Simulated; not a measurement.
# Rh4Sr2, r2SCAN: a self-consistent calculation at fixed positions

Program: an electronic-structure code (development build), plane waves with its own PAW datasets. The cell is strained, with displaced atoms. It was generated, and needn't be a real material.

## Input

Lengths are in Å, energies in eV and positions fractional. Keys for the starting density, mixing and convergence are left out.

```yaml
crystal:
  lattice:
    - [-0.070266, 3.739961, 3.679352]
    - [4.06484, -0.065911, 3.674997]
    - [4.053795, 3.724561, -0.054866]
  atoms:
    - { symbol: Rh, position: [0.603337, 0.639506, 0.658533] }
    - { symbol: Rh, position: [0.14514, 0.690289, 0.587308] }
    - { symbol: Rh, position: [0.619468, 0.663868, 0.116866] }
    - { symbol: Rh, position: [0.66519, 0.137608, 0.612257] }
    - { symbol: Sr, position: [0.003589, 0.989633, 0.956918] }
    - { symbol: Sr, position: [0.257223, 0.263057, 0.247597] }
kpoints:
  mp_grid: { grid: [4, 4, 4], shift: [0.5, 0.0, 0.0] }
magnetization:
  spin_polarized: false
scf:
  occupations: { method: fermi_dirac }
  lower_state_search: "off"
hamiltonian:
  pseudopotentials: { kind: paw }
  xc: r2scan
basis:
  ecutwfc: 500
```

## Result

- Free energy: -32772.1708 eV per cell, -5462.0285 eV per atom (its zero depends on the PAW datasets)
- Energy extrapolated to zero smearing: -32772.0809 eV per cell
- Valence electrons: 88
- k-points at the start of the run: 32
- Spin: not polarised

Electrons near each atom are the smooth valence density's integral over a sphere (radii in Å: Rh 1.40, Sr 1.40). The spheres may overlap, only waves up to 11 Å⁻¹ are summed, and the values aren't ionic charges.

| Atom | Electrons |
|---|---|
| Rh 1 | 16.33 |
| Rh 2 | 16.37 |
| Rh 3 | 16.32 |
| Rh 4 | 16.33 |
| Sr 5 | 8.28 |
| Sr 6 | 8.23 |

Long-wave Fourier components of the smooth valence density, as the integral over the cell of the density times exp(-iG·r), in electrons:

| h k l | d, Å | Re | Im |
|---|---|---|---|
| 1 0 0 | 4.468 | -13.1 | 11.7 |
| 0 1 0 | 4.467 | -5.76 | 18.3 |
| 0 0 1 | 4.452 | -12.8 | 13.4 |
| 1 1 1 | 4.366 | -16.6 | -4.68 |
| 0 1 1 | 4.093 | -4.02 | 3.05 |
| 1 0 1 | 3.764 | -5.76 | 1.74 |
| 1 1 0 | 3.704 | 8.48 | -1.17 |
| 1 -1 0 | 2.800 | 8.23 | 3.75 |
| 1 0 -1 | 2.768 | 7.54 | 2.40 |
| 1 1 2 | 2.742 | 7.97 | 4.23 |
| 1 2 1 | 2.726 | 5.32 | -3.81 |
| 0 1 -1 | 2.659 | 6.12 | -1.49 |
| 2 1 1 | 2.622 | 6.92 | -1.00 |
| 1 -1 -1 | 2.446 | 18.4 | 12.5 |

This state isn't known to be the ground state.
